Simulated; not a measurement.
# Na2Be2As, r2SCAN: a self-consistent calculation at fixed positions

Program: an electronic-structure code (development build), plane waves with its own PAW datasets. The cell is a crystal's, with a point defect. It was generated, and needn't be a real material.

## Input

Lengths are in Å, energies in eV and positions fractional. Keys for the starting density, mixing and convergence are left out.

```yaml
crystal:
  lattice:
    - [3.815835, -0.005325, -0.000908]
    - [-1.912529, 3.304502, -0.000107]
    - [-0.002126, -0.001516, 8.961948]
  atoms:
    - { symbol: Na, position: [0.022261, 0.008709, 0.996296] }
    - { symbol: Na, position: [0.043588, 0.010645, 0.504578] }
    - { symbol: Be, position: [0.334372, 0.736992, 0.757996] }
    - { symbol: Be, position: [0.677194, 0.335387, 0.281305] }
    - { symbol: As, position: [0.58424, 0.296477, 0.72995] }
kpoints:
  mp_grid: { grid: [6, 5, 2], shift: [0.0, 0.5, 0.5] }
magnetization:
  spin_polarized: false
scf:
  occupations: { method: fermi_dirac }
  lower_state_search: "off"
hamiltonian:
  pseudopotentials: { kind: paw }
  xc: r2scan
basis:
  ecutwfc: 500
```

## Result

- Free energy: -8026.3868 eV per cell, -1605.2774 eV per atom (its zero depends on the PAW datasets)
- Energy extrapolated to zero smearing: -8026.3529 eV per cell
- Valence electrons: 37
- k-points at the start of the run: 30
- Spin: not polarised

Electrons near each atom are the smooth valence density's integral over a sphere (radii in Å: Na 1.40, Be 1.31, As 1.40). The spheres may overlap, only waves up to 11 Å⁻¹ are summed, and the values aren't ionic charges.

| Atom | Electrons |
|---|---|
| Na 1 | 8.22 |
| Na 2 | 8.33 |
| Be 3 | 2.28 |
| Be 4 | 1.14 |
| As 5 | 14.41 |

Long-wave Fourier components of the smooth valence density, as its integral over the cell times exp(-iG·r), in electrons:

| h k l | d, Å | Re | Im |
|---|---|---|---|
| 0 0 1 | 8.962 | -2.07 | 14.7 |
| 0 0 2 | 4.481 | 0.88 | -2.64 |
| 1 -1 0 | 3.308 | 10.2 | -12.6 |
| 0 1 0 | 3.302 | 10.4 | -11.0 |
| 1 0 0 | 3.300 | 3.56 | 2.50 |
| 1 -1 -1 | 3.103 | -8.93 | 4.48 |
| 1 -1 1 | 3.103 | 9.84 | -0.15 |
| 0 1 -1 | 3.099 | -8.52 | 3.78 |
| 0 1 1 | 3.098 | 9.39 | -0.94 |
| 1 0 -1 | 3.097 | 5.57 | 8.75 |
| 1 0 1 | 3.096 | -2.90 | -8.49 |
| 0 0 3 | 2.987 | 3.85 | -8.53 |
| 1 -1 -2 | 2.662 | 17.2 | 6.42 |
| 1 -1 2 | 2.661 | 12.8 | 7.22 |

This state isn't known to be the ground state.
